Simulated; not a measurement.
# Bi2P2O8, BLYP: a self-consistent calculation at fixed positions

Program: an electronic-structure code (development build), plane waves with its own PAW datasets. The cell is a slab in vacuum. It was generated, and needn't be a real material.

## Input

Lengths are in Å, energies in eV and positions fractional. Keys for the starting density, mixing and convergence are left out.

```yaml
crystal:
  lattice:
    - [7.124493, 0.0, 0.0]
    - [-0.000934, -7.186867, 0.0]
    - [0.0, 0.0, 19.51390545]
  atoms:
    - { symbol: Bi, position: [0.244872, 0.895923, 0.50025293] }
    - { symbol: Bi, position: [0.751454, 0.425963, 0.56441318] }
    - { symbol: P, position: [0.751913, 0.948381, 0.56166191] }
    - { symbol: P, position: [0.251546, 0.373599, 0.50461666] }
    - { symbol: O, position: [0.749558, 0.623432, 0.43558682] }
    - { symbol: O, position: [0.249825, 0.179308, 0.46393214] }
    - { symbol: O, position: [0.249355, 0.516182, 0.44349844] }
    - { symbol: O, position: [0.749525, 0.287663, 0.45617303] }
    - { symbol: O, position: [0.580199, 0.927413, 0.5146559] }
    - { symbol: O, position: [0.076501, 0.394057, 0.55171132] }
    - { symbol: O, position: [0.42247, 0.396166, 0.5513251] }
    - { symbol: O, position: [0.91993, 0.926903, 0.51261507] }
kpoints:
  mp_grid: { grid: [3, 3, 1], shift: [0.5, 0.0, 0.0] }
magnetization:
  spin_polarized: false
scf:
  occupations: { method: fermi_dirac }
  lower_state_search: "off"
hamiltonian:
  pseudopotentials: { kind: paw }
  xc: blyp
efield:
  axis: 3
  dipole_correction: true
  amplitude: 0.221
basis:
  ecutwfc: 420
```

## Result

- Free energy: -30915.2217 eV per cell, -2576.2685 eV per atom (its zero depends on the PAW datasets)
- Energy extrapolated to zero smearing: -30915.0892 eV per cell
- Valence electrons: 88
- k-points at the start of the run: 5
- Spin: not polarised

Electrons near each atom are the smooth valence density's integral over a sphere (radii in Å: Bi 1.40, P 1.39, O 0.95). The spheres may overlap, only waves up to 11 Å⁻¹ are summed, and the values aren't ionic charges.

| Atom | Electrons |
|---|---|
| Bi 1 | 12.46 |
| Bi 2 | 12.50 |
| P 3 | 6.74 |
| P 4 | 9.14 |
| O 5 | 5.12 |
| O 6 | 5.79 |
| O 7 | 5.71 |
| O 8 | 5.23 |
| O 9 | 5.79 |
| O 10 | 5.83 |
| O 11 | 5.86 |
| O 12 | 5.80 |

Long-wave Fourier components of the smooth valence density, as its integral over the cell times exp(-iG·r), in electrons:

| h k l | d, Å | Re | Im |
|---|---|---|---|
| 0 0 1 | 19.514 | -83.4 | 4.87 |
| 0 0 2 | 9.757 | 70.5 | -8.38 |
| 0 1 0 | 7.187 | -8.18 | -7.93 |
| 1 0 0 | 7.125 | 0.54 | 0.29 |
| 0 1 1 | 6.744 | 9.07 | 5.50 |
| 0 1 -1 | 6.744 | 3.59 | 8.76 |
| 1 0 1 | 6.692 | -4.97 | 0.95 |
| 1 0 -1 | 6.692 | 3.92 | 0.91 |
| 0 0 3 | 6.505 | -52.5 | 9.76 |
| 0 1 2 | 5.787 | -5.91 | -2.00 |
| 0 1 -2 | 5.787 | 3.45 | -7.77 |
| 1 0 2 | 5.754 | 8.19 | -4.12 |
| 1 0 -2 | 5.754 | -7.26 | -4.09 |
| 1 -1 0 | 5.060 | 0.10 | -6.88 |

This state isn't known to be the ground state.
